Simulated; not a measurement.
# Ga2MnCo, LDA: a self-consistent calculation at fixed positions

Program: an electronic-structure code (development build), plane waves with its own PAW datasets. The cell is a known structure type with other elements put in, at an estimated volume, with no exact symmetry. It was generated, and needn't be a real material.

## Input

Lengths are in Å, energies in eV and positions fractional. Keys for the starting density, mixing and convergence are left out.

```yaml
crystal:
  lattice:
    - [-0.002572, 2.863359, 2.91665]
    - [2.870372, -0.085995, 3.000073]
    - [2.827849, 2.904259, -0.043472]
  atoms:
    - { symbol: Ga, position: [0.334519, 0.225639, 0.23641] }
    - { symbol: Ga, position: [0.741964, 0.699289, 0.761363] }
    - { symbol: Mn, position: [0.478175, 0.559961, 0.504616], spin: 2.54, spin_axis: [0.0, 0.0, 1.0] }
    - { symbol: Co, position: [0.943015, 0.128952, 0.927367], spin: 1.7, spin_axis: [0.2656, 0.0, 0.96408] }
kpoints:
  mp_grid: { grid: [5, 5, 5], shift: [0.5, 0.0, 0.0] }
magnetization:
  noncollinear: true
  spin_orbit: false
scf:
  occupations: { method: fermi_dirac }
hamiltonian:
  pseudopotentials: { kind: paw }
  xc: lda
basis:
  ecutwfc: 420
```

## Result

The moments were held by a constraint that the input above leaves out: spin_locking {"lock_directions": true}.

- Free energy: -16316.3478 eV per cell, -4079.0869 eV per atom (its zero depends on the PAW datasets)
- Energy extrapolated to zero smearing: -16316.2854 eV per cell
- Valence electrons: 58
- k-points at the start of the run: 63
- Spin: spinor wavefunctions
- Total spin moment of the cell: about (0.0, 0.0, 2.2) μB

Electrons near each atom are the smooth valence density's integral over a sphere (radii in Å: Ga 1.40, Mn 1.40, Co 1.39). The spheres may overlap, only waves up to 11 Å⁻¹ are summed, and the values aren't ionic charges. The spin moments are the program's own, under a smooth weight round each atom that overlaps its neighbours', so an atom can show some of a neighbour's spin and they needn't add up to the total.

| Atom | Electrons | Spin moment (x, y, z), μB |
|---|---|---|
| Ga 1 | 12.81 | 0.00, 0.00, 0.01 |
| Ga 2 | 13.00 | 0.00, 0.00, 0.03 |
| Mn 3 | 14.91 | 0.00, 0.00, 1.93 |
| Co 4 | 17.45 | 0.03, 0.00, 0.13 |

Long-wave Fourier components of the smooth valence density, as its integral over the cell times exp(-iG·r), in electrons:

| h k l | d, Å | Re | Im |
|---|---|---|---|
| 0 1 0 | 3.449 | -2.80 | -6.05 |
| 0 0 1 | 3.382 | 2.36 | 6.29 |
| 1 0 0 | 3.324 | -3.89 | 4.51 |
| 1 1 1 | 3.319 | 8.24 | 3.06 |
| 1 1 0 | 2.978 | 4.59 | -7.97 |
| 1 0 1 | 2.925 | 1.71 | 14.4 |
| 0 1 1 | 2.850 | 3.67 | -12.6 |
| 0 1 -1 | 2.133 | 24.4 | -9.07 |
| 1 2 1 | 2.073 | 25.8 | -8.63 |
| 1 -1 0 | 2.057 | 22.8 | 6.45 |
| 1 0 -1 | 2.046 | 30.0 | -2.88 |
| 2 1 1 | 2.043 | 28.0 | -0.30 |
| 1 1 2 | 2.026 | 29.5 | 2.22 |
| 1 2 0 | 1.816 | 2.65 | -3.17 |
